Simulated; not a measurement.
# SbNaF6, r2SCAN: a self-consistent calculation at fixed positions

Program: an electronic-structure code (development build), plane waves with its own PAW datasets. The cell is strained, with displaced atoms. It was generated, and needn't be a real material.

## Input

Lengths are in Å, energies in eV and positions fractional. Keys for the starting density, mixing and convergence are left out.

```yaml
crystal:
  lattice:
    - [-0.029258, 4.10355, 4.082658]
    - [3.97971, 0.052187, 4.001213]
    - [4.053779, 4.096174, -0.021882]
  atoms:
    - { symbol: Sb, position: [0.055045, 0.980155, 0.977735] }
    - { symbol: Na, position: [0.530955, 0.460208, 0.538124] }
    - { symbol: F, position: [0.816317, 0.230199, 0.231238] }
    - { symbol: F, position: [0.282581, 0.746545, 0.171382] }
    - { symbol: F, position: [0.264629, 0.7343, 0.782013] }
    - { symbol: F, position: [0.768964, 0.244184, 0.727154] }
    - { symbol: F, position: [0.25196, 0.215022, 0.755779] }
    - { symbol: F, position: [0.790362, 0.770287, 0.244549] }
kpoints:
  mp_grid: { grid: [4, 4, 4], shift: [0.0, 0.5, 0.5] }
magnetization:
  spin_polarized: false
scf:
  occupations: { method: fermi_dirac }
  lower_state_search: "off"
hamiltonian:
  pseudopotentials: { kind: paw }
  xc: r2scan
basis:
  ecutwfc: 500
```

## Result

- Free energy: -12848.0538 eV per cell, -1606.0067 eV per atom (its zero depends on the PAW datasets)
- Energy extrapolated to zero smearing: -12848.0538 eV per cell
- Valence electrons: 66
- k-points at the start of the run: 32
- Spin: not polarised

Electrons near each atom are the smooth valence density's integral over a sphere (radii in Å: Sb 1.40, Na 1.40, F 0.96). The spheres may overlap, only waves up to 11 Å⁻¹ are summed, and the values aren't ionic charges.

| Atom | Electrons |
|---|---|
| Sb 1 | 14.84 |
| Na 2 | 9.18 |
| F 3 | 6.72 |
| F 4 | 6.90 |
| F 5 | 6.86 |
| F 6 | 6.74 |
| F 7 | 6.87 |
| F 8 | 6.74 |

Long-wave Fourier components of the smooth valence density, as its integral over the cell times exp(-iG·r), in electrons:

| h k l | d, Å | Re | Im |
|---|---|---|---|
| 1 0 0 | 4.725 | 6.06 | -2.77 |
| 0 0 1 | 4.714 | 8.27 | 3.94 |
| 1 1 1 | 4.679 | 8.58 | 0.54 |
| 0 1 0 | 4.599 | 6.08 | -0.45 |
| 1 0 1 | 4.073 | 28.8 | -12.4 |
| 1 1 0 | 4.051 | 30.1 | -4.21 |
| 0 1 1 | 4.030 | 28.9 | 6.63 |
| 1 0 -1 | 2.895 | 2.77 | -4.93 |
| 2 1 1 | 2.894 | 2.85 | -8.54 |
| 1 1 2 | 2.881 | 5.42 | -5.76 |
| 0 1 -1 | 2.851 | 3.98 | 7.11 |
| 1 -1 0 | 2.849 | 3.39 | -2.70 |
| 1 2 1 | 2.821 | 4.82 | 4.22 |
| 2 1 0 | 2.468 | -1.79 | -3.23 |

This state isn't known to be the ground state.
